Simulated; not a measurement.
# W3O9, PBE: a self-consistent calculation at fixed positions

Program: an electronic-structure code (development build), plane waves with its own PAW datasets. The cell matches entry 1004057 of the Crystallography Open Database, at 1.037 times its volume per atom.

## Input

Lengths are in Å, energies in eV and positions fractional. Keys for the starting density, mixing and convergence are left out.

```yaml
crystal:
  lattice:
    - [3.693146, 6.396714, 0.0]
    - [-3.693146, 6.396714, 0.0]
    - [0.0, 0.0, 3.946171]
  atoms:
    - { symbol: W, position: [0.5, 0.5, 0.0] }
    - { symbol: W, position: [0.5, 0.0, 0.0] }
    - { symbol: W, position: [0.0, 0.5, 0.0] }
    - { symbol: O, position: [0.5, 0.5, 0.5] }
    - { symbol: O, position: [0.5, 0.0, 0.5] }
    - { symbol: O, position: [0.0, 0.5, 0.5] }
    - { symbol: O, position: [0.212, 0.212, 0.0] }
    - { symbol: O, position: [0.788, 0.424, 0.0] }
    - { symbol: O, position: [0.576, 0.212, 0.0] }
    - { symbol: O, position: [0.788, 0.788, 0.0] }
    - { symbol: O, position: [0.212, 0.576, 0.0] }
    - { symbol: O, position: [0.424, 0.788, 0.0] }
kpoints:
  mp_grid: { grid: [3, 3, 5], shift: [0.0, 0.0, 0.5] }
magnetization:
  spin_polarized: false
scf:
  occupations: { method: fermi_dirac, width: 0.076 }
  lower_state_search: "off"
hamiltonian:
  pseudopotentials: { kind: paw }
  xc: pbe
basis:
  ecutwfc: 420
```

## Result

- Free energy: -36264.4653 eV per cell, -3022.0388 eV per atom (its zero depends on the PAW datasets)
- Energy extrapolated to zero smearing: -36264.4650 eV per cell
- Valence electrons: 96
- k-points at the start of the run: 9
- Spin: not polarised

Electrons near each atom are the smooth valence density's integral over a sphere (radii in Å: W 1.40, O 0.95). The spheres may overlap, only waves up to 11 Å⁻¹ are summed, and the values aren't ionic charges.

| Atom | Electrons |
|---|---|
| W 1 | 13.26 |
| W 2 | 13.26 |
| W 3 | 13.26 |
| O 4 | 5.71 |
| O 5 | 5.71 |
| O 6 | 5.71 |
| O 7 | 5.79 |
| O 8 | 5.79 |
| O 9 | 5.79 |
| O 10 | 5.79 |
| O 11 | 5.79 |
| O 12 | 5.79 |

Long-wave Fourier components of the smooth valence density, as its integral over the cell times exp(-iG·r), in electrons:

| h k l | d, Å | Re | Im |
|---|---|---|---|
| 1 0 0 | 6.397 | -21.9 | 0.00 |
| 0 1 0 | 6.397 | -21.9 | 0.00 |
| 1 1 0 | 6.397 | -21.9 | 0.00 |
| 0 0 1 | 3.946 | 42.1 | 0.00 |
| 1 2 0 | 3.693 | -16.6 | 0.00 |
| 1 -1 0 | 3.693 | -16.6 | 0.00 |
| 2 1 0 | 3.693 | -16.6 | 0.00 |
| 0 1 1 | 3.358 | -7.08 | 0.00 |
| 0 1 -1 | 3.358 | -7.08 | 0.00 |
| 1 0 1 | 3.358 | -7.08 | 0.00 |
| 1 0 -1 | 3.358 | -7.08 | 0.00 |
| 1 1 1 | 3.358 | -7.08 | 0.00 |
| 1 1 -1 | 3.358 | -7.08 | 0.00 |
| 2 0 0 | 3.198 | 25.3 | 0.00 |

This state isn't known to be the ground state.
